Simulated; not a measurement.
# La2Se4V2O2, LDA: a self-consistent calculation at fixed positions

Program: an electronic-structure code (development build), plane waves with its own PAW datasets. The cell is strained, with displaced atoms. It was generated, and needn't be a real material.

## Input

Lengths are in Å, energies in eV and positions fractional. Keys for the starting density, mixing and convergence are left out.

```yaml
crystal:
  lattice:
    - [-0.006998, 3.972892, -1.7e-05]
    - [5.971264, -1.996992, -0.031794]
    - [0.074584, -1.3e-05, -8.452673]
  atoms:
    - { symbol: La, position: [0.21154, 0.429914, 0.826823] }
    - { symbol: La, position: [0.809211, 0.522814, 0.188191] }
    - { symbol: Se, position: [0.990326, 0.893221, 0.804259] }
    - { symbol: Se, position: [0.008413, 0.084642, 0.198655] }
    - { symbol: Se, position: [0.582593, 0.239868, 0.50897] }
    - { symbol: Se, position: [0.378056, 0.716169, 0.436186] }
    - { symbol: V, position: [0.446098, 0.972724, 0.002412] }
    - { symbol: V, position: [0.021207, 0.023092, 0.496744] }
    - { symbol: O, position: [0.717823, 0.338729, 0.966886] }
    - { symbol: O, position: [0.340581, 0.645684, 0.061931] }
kpoints:
  mp_grid: { grid: [5, 3, 2], shift: [0.5, 0.0, 0.5] }
magnetization:
  spin_polarized: false
scf:
  occupations: { method: fermi_dirac, width: 0.0366 }
  lower_state_search: "off"
hamiltonian:
  pseudopotentials: { kind: paw }
  xc: lda
basis:
  ecutwfc: 420
```

## Result

- Free energy: -40528.0168 eV per cell, -4052.8017 eV per atom (its zero depends on the PAW datasets)
- Energy extrapolated to zero smearing: -40527.9774 eV per cell
- Valence electrons: 124
- k-points at the start of the run: 15
- Spin: not polarised

Electrons near each atom are the smooth valence density's integral over a sphere (radii in Å: La 1.40, Se 1.40, V 1.40, O 0.95). The spheres may overlap, only waves up to 11 Å⁻¹ are summed, and the values aren't ionic charges.

| Atom | Electrons |
|---|---|
| La 1 | 8.26 |
| La 2 | 8.38 |
| Se 3 | 15.07 |
| Se 4 | 15.08 |
| Se 5 | 15.18 |
| Se 6 | 14.98 |
| V 7 | 12.14 |
| V 8 | 12.23 |
| O 9 | 5.72 |
| O 10 | 5.69 |

Long-wave Fourier components of the smooth valence density, as its integral over the cell times exp(-iG·r), in electrons:

| h k l | d, Å | Re | Im |
|---|---|---|---|
| 0 0 1 | 8.452 | -0.24 | -7.03 |
| 0 1 0 | 5.967 | 22.1 | -0.90 |
| 0 1 1 | 4.908 | -4.89 | 5.00 |
| 0 1 -1 | 4.843 | -0.16 | 2.43 |
| 0 0 2 | 4.226 | 22.2 | 7.55 |
| 1 -1 0 | 3.773 | 2.38 | -1.36 |
| 1 0 0 | 3.765 | 5.14 | -6.42 |
| 0 1 2 | 3.472 | -8.17 | -5.99 |
| 1 -1 -1 | 3.451 | -13.8 | -3.22 |
| 1 0 1 | 3.445 | 7.34 | 3.12 |
| 1 -1 1 | 3.440 | 5.53 | 2.78 |
| 1 0 -1 | 3.434 | 5.06 | -2.40 |
| 0 1 -2 | 3.426 | 14.2 | -3.45 |
| 0 2 0 | 2.984 | 6.10 | -2.82 |

This state isn't known to be the ground state.
